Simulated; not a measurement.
# Al2LuGe2, PBE: a self-consistent calculation at fixed positions

Program: an electronic-structure code (development build), plane waves with its own PAW datasets. The cell is strained, with displaced atoms. It was generated, and needn't be a real material.

## Input

Lengths are in Å, energies in eV and positions fractional. Keys for the starting density, mixing and convergence are left out.

```yaml
crystal:
  lattice:
    - [4.005579, -0.026695, -0.021633]
    - [-2.025908, 3.596607, 0.134021]
    - [-0.034399, 0.226221, 6.512733]
  atoms:
    - { symbol: Al, position: [0.234574, 0.588261, 0.678694] }
    - { symbol: Al, position: [0.705893, 0.327229, 0.377509] }
    - { symbol: Lu, position: [0.990745, 0.983934, 0.978708] }
    - { symbol: Ge, position: [0.283845, 0.624359, 0.234751] }
    - { symbol: Ge, position: [0.678889, 0.355567, 0.715104] }
kpoints:
  mp_grid: { grid: [5, 5, 3], shift: [0.5, 0.5, 0.0] }
magnetization:
  spin_polarized: false
scf:
  occupations: { method: fermi_dirac }
  lower_state_search: "off"
hamiltonian:
  pseudopotentials: { kind: paw }
  xc: pbe
basis:
  ecutwfc: 420
```

## Result

- Free energy: -24395.8242 eV per cell, -4879.1648 eV per atom (its zero depends on the PAW datasets)
- Energy extrapolated to zero smearing: -24395.7991 eV per cell
- Valence electrons: 59
- k-points at the start of the run: 38
- Spin: not polarised

Electrons near each atom are the smooth valence density's integral over a sphere (radii in Å: Al 1.40, Lu 1.40, Ge 1.40). The spheres may overlap, only waves up to 11 Å⁻¹ are summed, and the values aren't ionic charges.

| Atom | Electrons |
|---|---|
| Al 1 | 2.76 |
| Al 2 | 2.47 |
| Lu 3 | 22.94 |
| Ge 4 | 13.29 |
| Ge 5 | 13.73 |

Long-wave Fourier components of the smooth valence density, as its integral over the cell times exp(-iG·r), in electrons:

| h k l | d, Å | Re | Im |
|---|---|---|---|
| 0 0 1 | 6.501 | 18.5 | 3.21 |
| 0 1 0 | 3.577 | 3.31 | 0.66 |
| 1 -1 0 | 3.514 | 7.05 | -1.30 |
| 1 0 0 | 3.476 | 11.7 | 0.26 |
| 0 0 2 | 3.250 | -2.37 | -1.36 |
| 0 1 1 | 3.229 | 32.8 | 7.64 |
| 1 -1 -1 | 3.148 | 1.86 | -1.19 |
| 1 0 1 | 3.098 | 0.41 | -1.63 |
| 0 1 -1 | 3.046 | 4.46 | 1.24 |
| 1 -1 1 | 3.037 | 34.2 | 5.34 |
| 1 0 -1 | 3.034 | 35.3 | -2.44 |
| 0 1 2 | 2.493 | 23.5 | 9.11 |
| 1 -1 -2 | 2.438 | 24.0 | -7.24 |
| 1 0 2 | 2.404 | 20.6 | 7.87 |

This state isn't known to be the ground state.
